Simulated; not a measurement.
# Tl3S6Cr3, a composed functional: a self-consistent calculation at fixed positions

Program: an electronic-structure code (development build), plane waves with its own PAW datasets. The cell is a slab in vacuum. It was generated, and needn't be a real material.

## Input

Lengths are in Å, energies in eV and positions fractional. Keys for the starting density, mixing and convergence are left out.

```yaml
crystal:
  lattice:
    - [3.608273, 0.0, 0.0]
    - [-1.898399, -7.257352, 0.0]
    - [0.0, 0.0, 25.13244886]
  atoms:
    - { symbol: Tl, position: [0.859137, 0.540986, 0.39229231] }
    - { symbol: Tl, position: [0.395153, 0.602388, 0.51519051] }
    - { symbol: Tl, position: [0.884734, 0.644914, 0.64091496] }
    - { symbol: S, position: [0.185865, 0.202092, 0.36601692] }
    - { symbol: S, position: [0.709067, 0.250345, 0.48675523] }
    - { symbol: S, position: [0.237916, 0.314051, 0.6105634] }
    - { symbol: Cr, position: [0.613874, 0.043625, 0.41279817] }
    - { symbol: Cr, position: [0.126373, 0.098703, 0.53625525] }
    - { symbol: Cr, position: [0.670581, 0.158939, 0.66179181] }
    - { symbol: S, position: [0.5284, 0.848161, 0.33820819] }
    - { symbol: S, position: [0.032855, 0.905471, 0.46268033] }
    - { symbol: S, position: [0.563483, 0.95576, 0.58319174] }
kpoints:
  mp_grid: { grid: [5, 3, 1], shift: [0.5, 0.0, 0.0] }
magnetization:
  spin_polarized: false
scf:
  occupations: { method: fermi_dirac, width: 0.0334 }
  lower_state_search: "off"
hamiltonian:
  pseudopotentials: { kind: paw }
  xc: { exchange: r2scan, correlation: pbesol }
efield:
  axis: 3
  dipole_correction: true
basis:
  ecutwfc: 500
```

## Result

- Free energy: -50027.8142 eV per cell, -4168.9845 eV per atom (its zero depends on the PAW datasets)
- Energy extrapolated to zero smearing: -50027.7887 eV per cell
- Valence electrons: 117
- k-points at the start of the run: 8
- Spin: not polarised

Electrons near each atom are the smooth valence density's integral over a sphere (radii in Å: Tl 1.40, S 1.32, Cr 1.40). The spheres may overlap, only waves up to 11 Å⁻¹ are summed, and the values aren't ionic charges.

| Atom | Electrons |
|---|---|
| Tl 1 | 11.14 |
| Tl 2 | 11.18 |
| Tl 3 | 11.16 |
| S 4 | 5.22 |
| S 5 | 5.41 |
| S 6 | 5.37 |
| Cr 7 | 13.36 |
| Cr 8 | 13.43 |
| Cr 9 | 12.91 |
| S 10 | 5.08 |
| S 11 | 5.46 |
| S 12 | 5.43 |

Long-wave Fourier components of the smooth valence density, as its integral over the cell times exp(-iG·r), in electrons:

| h k l | d, Å | Re | Im |
|---|---|---|---|
| 0 0 1 | 25.132 | -92.1 | 6.20 |
| 0 0 2 | 12.566 | 36.3 | -4.73 |
| 0 0 3 | 8.377 | 11.3 | -3.50 |
| 0 1 0 | 7.257 | 14.6 | -9.49 |
| 0 1 1 | 6.973 | -6.18 | 5.97 |
| 0 1 -1 | 6.973 | -17.7 | 8.23 |
| 0 1 2 | 6.285 | 1.06 | -0.17 |
| 0 1 -2 | 6.285 | 11.7 | -3.73 |
| 0 0 4 | 6.283 | -24.5 | 9.47 |
| 0 1 3 | 5.485 | -2.69 | -3.53 |
| 0 1 -3 | 5.485 | -2.14 | -0.23 |
| 0 0 5 | 5.027 | 8.28 | -4.74 |
| 0 1 4 | 4.750 | 5.24 | 2.76 |
| 0 1 -4 | 4.750 | -2.90 | 1.38 |

This state isn't known to be the ground state.
